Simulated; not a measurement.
# Cs4As6, r2SCAN: a self-consistent calculation at fixed positions

Program: an electronic-structure code (development build), plane waves with its own PAW datasets. The cell is a known structure type with other elements put in, at an estimated volume. It was generated, and needn't be a real material.

## Input

Lengths are in Å, energies in eV and positions fractional. Keys for the starting density, mixing and convergence are left out.

```yaml
crystal:
  lattice:
    - [-5.091525, 0.0, 4.758287]
    - [5.091525, 0.0, 4.758287]
    - [0.0, 7.725746, 4.758287]
  atoms:
    - { symbol: Cs, position: [0.718, 0.282, 0.0] }
    - { symbol: Cs, position: [0.282, 0.718, 0.0] }
    - { symbol: Cs, position: [0.75, 0.25, 0.5] }
    - { symbol: Cs, position: [0.25, 0.75, 0.5] }
    - { symbol: As, position: [0.1333, 0.1333, 0.147] }
    - { symbol: As, position: [0.2803, 0.2803, 0.853] }
    - { symbol: As, position: [0.8667, 0.8667, 0.853] }
    - { symbol: As, position: [0.7197, 0.7197, 0.147] }
    - { symbol: As, position: [0.8519, 0.8519, 0.2962] }
    - { symbol: As, position: [0.1481, 0.1481, 0.7038] }
kpoints:
  mp_grid: { grid: [3, 3, 3], shift: [0.0, 0.0, 0.5] }
magnetization:
  spin_polarized: false
scf:
  occupations: { method: fermi_dirac }
  lower_state_search: "off"
hamiltonian:
  pseudopotentials: { kind: paw }
  xc: r2scan
basis:
  ecutwfc: 500
```

## Result

- Free energy: -51936.6069 eV per cell, -5193.6607 eV per atom (its zero depends on the PAW datasets)
- Energy extrapolated to zero smearing: -51936.6055 eV per cell
- Valence electrons: 126
- k-points at the start of the run: 8
- Spin: not polarised

Electrons near each atom are the smooth valence density's integral over a sphere (radii in Å: Cs 1.40, As 1.40). The spheres may overlap, only waves up to 11 Å⁻¹ are summed, and the values aren't ionic charges.

| Atom | Electrons |
|---|---|
| Cs 1 | 6.71 |
| Cs 2 | 6.71 |
| Cs 3 | 6.69 |
| Cs 4 | 6.69 |
| As 5 | 14.29 |
| As 6 | 14.29 |
| As 7 | 14.29 |
| As 8 | 14.29 |
| As 9 | 14.27 |
| As 10 | 14.27 |

Long-wave Fourier components of the smooth valence density, as its integral over the cell times exp(-iG·r), in electrons:

| h k l | d, Å | Re | Im |
|---|---|---|---|
| 0 0 1 | 7.726 | 25.9 | 0.00 |
| 0 1 0 | 6.341 | 26.6 | 0.00 |
| 0 1 1 | 6.341 | 26.6 | 0.00 |
| 1 0 0 | 6.341 | 26.6 | 0.00 |
| 1 0 1 | 6.341 | 26.6 | 0.00 |
| 1 -1 0 | 5.091 | 54.6 | 0.00 |
| 1 1 1 | 4.758 | -18.2 | 0.00 |
| 1 -1 1 | 4.251 | 22.8 | 0.00 |
| 1 -1 -1 | 4.251 | 22.8 | 0.00 |
| 0 1 2 | 4.139 | -22.2 | 0.00 |
| 0 1 -1 | 4.139 | -22.2 | 0.00 |
| 1 0 2 | 4.139 | -22.2 | 0.00 |
| 1 0 -1 | 4.139 | -22.2 | 0.00 |
| 1 1 0 | 4.051 | -12.7 | 0.00 |

This state isn't known to be the ground state.
